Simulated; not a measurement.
# Te2Cd4Cl4S6, a composed functional: a self-consistent calculation at fixed positions

Program: an electronic-structure code (development build), plane waves with its own PAW datasets. The cell is a known structure type with other elements put in, at an estimated volume. It was generated, and needn't be a real material.

## Input

Lengths are in Å, energies in eV and positions fractional. Keys for the starting density, mixing and convergence are left out.

```yaml
crystal:
  lattice:
    - [6.834748, 0.0, 0.0]
    - [0.889866, 6.908231, 0.0]
    - [3.105728, 2.804253, 7.409531]
  atoms:
    - { symbol: Te, position: [0.22714, 0.23982, 0.75794] }
    - { symbol: Te, position: [0.77286, 0.76018, 0.24206] }
    - { symbol: Cd, position: [0.71739, 0.55894, 0.73304] }
    - { symbol: Cd, position: [0.28261, 0.44106, 0.26696] }
    - { symbol: Cd, position: [0.27495, 0.82169, 0.53835] }
    - { symbol: Cd, position: [0.72505, 0.17831, 0.46165] }
    - { symbol: Cl, position: [0.14839, 0.07679, 0.24609] }
    - { symbol: Cl, position: [0.85161, 0.92321, 0.75391] }
    - { symbol: Cl, position: [0.69513, 0.30414, 0.08531] }
    - { symbol: Cl, position: [0.30487, 0.69586, 0.91469] }
    - { symbol: S, position: [0.5112, 0.3359, 0.7027] }
    - { symbol: S, position: [0.4888, 0.6641, 0.2973] }
    - { symbol: S, position: [0.3342, 0.1641, 0.5339] }
    - { symbol: S, position: [0.6658, 0.8359, 0.4661] }
    - { symbol: S, position: [0.0931, 0.5028, 0.6465] }
    - { symbol: S, position: [0.9069, 0.4972, 0.3535] }
kpoints:
  mp_grid: { grid: [3, 3, 3], shift: [0.0, 0.5, 0.0] }
magnetization:
  spin_polarized: false
scf:
  occupations: { method: cold, width: 0.0419 }
  lower_state_search: "off"
hamiltonian:
  pseudopotentials: { kind: paw }
  xc: { exchange: { slater: 0.64, pbe: 0.36 }, correlation: lyp }
basis:
  ecutwfc: 420
```

## Result

- Free energy: -55604.7807 eV per cell, -3475.2988 eV per atom (its zero depends on the PAW datasets)
- Energy extrapolated to zero smearing: -55604.7807 eV per cell
- Valence electrons: 176
- k-points at the start of the run: 14
- Spin: not polarised

Electrons near each atom are the smooth valence density's integral over a sphere (radii in Å: Te 1.40, Cd 1.40, Cl 1.28, S 1.32). The spheres may overlap, only waves up to 11 Å⁻¹ are summed, and the values aren't ionic charges.

| Atom | Electrons |
|---|---|
| Te 1 | 15.38 |
| Te 2 | 15.38 |
| Cd 3 | 18.82 |
| Cd 4 | 18.82 |
| Cd 5 | 18.86 |
| Cd 6 | 18.86 |
| Cl 7 | 6.13 |
| Cl 8 | 6.13 |
| Cl 9 | 6.13 |
| Cl 10 | 6.13 |
| S 11 | 6.00 |
| S 12 | 6.00 |
| S 13 | 5.95 |
| S 14 | 5.95 |
| S 15 | 5.96 |
| S 16 | 5.96 |

Long-wave Fourier components of the smooth valence density, as its integral over the cell times exp(-iG·r), in electrons:

| h k l | d, Å | Re | Im |
|---|---|---|---|
| 0 0 1 | 7.410 | -46.6 | 0.00 |
| 0 1 0 | 6.461 | -19.4 | 0.00 |
| 1 0 0 | 6.363 | -12.6 | 0.00 |
| 0 1 1 | 6.043 | -7.09 | 0.00 |
| 1 0 1 | 5.946 | 7.89 | 0.00 |
| 1 1 1 | 5.134 | 14.7 | 0.00 |
| 1 -1 0 | 4.556 | 12.7 | 0.00 |
| 1 1 0 | 4.511 | -0.47 | 0.00 |
| 0 1 -1 | 4.190 | -14.0 | 0.00 |
| 1 0 -1 | 4.169 | 4.50 | 0.00 |
| 1 1 2 | 3.979 | 37.0 | 0.00 |
| 1 -1 -1 | 3.886 | -2.39 | 0.00 |
| 1 -1 1 | 3.877 | 44.7 | 0.00 |
| 0 1 2 | 3.857 | 40.7 | 0.00 |

This state isn't known to be the ground state.
